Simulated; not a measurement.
# Cu3VSe4, a composed functional: a self-consistent calculation at fixed positions

Program: an electronic-structure code (development build), plane waves with its own PAW datasets. The cell matches entry 8101225 of the Crystallography Open Database, at 0.960 times its volume per atom.

## Input

Lengths are in Å, energies in eV and positions fractional. Keys for the starting density, mixing and convergence are left out.

```yaml
crystal:
  lattice:
    - [5.48872747, 0.0, 0.0]
    - [0.0, 5.48872747, 0.0]
    - [0.0, 0.0, 5.48872747]
  atoms:
    - { symbol: Cu, position: [0.0, 0.5, 0.5] }
    - { symbol: Cu, position: [0.5, 0.0, 0.5] }
    - { symbol: Cu, position: [0.5, 0.5, 0.0] }
    - { symbol: V, position: [0.5, 0.5, 0.5] }
    - { symbol: Se, position: [0.2554, 0.2554, 0.2554] }
    - { symbol: Se, position: [0.2554, 0.7446, 0.7446] }
    - { symbol: Se, position: [0.7446, 0.7446, 0.2554] }
    - { symbol: Se, position: [0.7446, 0.2554, 0.7446] }
kpoints:
  mp_grid: { grid: [4, 4, 4], shift: [0.5, 0.5, 0.5] }
magnetization:
  spin_polarized: false
scf:
  occupations: { method: fermi_dirac, width: 0.0134 }
hamiltonian:
  pseudopotentials: { kind: paw }
  xc: { exchange: slater, correlation: lda }
basis:
  ecutwfc: 420
```

## Result

- Free energy: -44064.2421 eV per cell, -5508.0303 eV per atom (its zero depends on the PAW datasets)
- Energy extrapolated to zero smearing: -44064.2421 eV per cell
- Valence electrons: 134
- k-points at the start of the run: 4
- Spin: not polarised

Electrons near each atom are the smooth valence density's integral over a sphere (radii in Å: Cu 1.40, V 1.40, Se 1.40). The spheres may overlap, only waves up to 11 Å⁻¹ are summed, and the values aren't ionic charges.

| Atom | Electrons |
|---|---|
| Cu 1 | 18.90 |
| Cu 2 | 18.90 |
| Cu 3 | 18.90 |
| V 4 | 12.66 |
| Se 5 | 15.23 |
| Se 6 | 15.23 |
| Se 7 | 15.23 |
| Se 8 | 15.23 |

Long-wave Fourier components of the smooth valence density, as its integral over the cell times exp(-iG·r), in electrons:

| h k l | d, Å | Re | Im |
|---|---|---|---|
| 0 0 1 | 5.489 | -30.4 | 0.00 |
| 0 1 0 | 5.489 | -30.4 | 0.00 |
| 1 0 0 | 5.489 | -30.4 | 0.00 |
| 0 1 1 | 3.881 | -6.22 | 0.00 |
| 0 1 -1 | 3.881 | -6.22 | 0.00 |
| 1 0 1 | 3.881 | -6.22 | 0.00 |
| 1 0 -1 | 3.881 | -6.22 | 0.00 |
| 1 1 0 | 3.881 | -6.22 | 0.00 |
| 1 -1 0 | 3.881 | -6.22 | 0.00 |
| 1 1 1 | 3.169 | 36.0 | 44.9 |
| 1 1 -1 | 3.169 | 36.0 | -44.9 |
| 1 -1 1 | 3.169 | 36.0 | -44.9 |
| 1 -1 -1 | 3.169 | 36.0 | 44.9 |
| 0 0 2 | 2.744 | 8.73 | 0.00 |

This state isn't known to be the ground state.
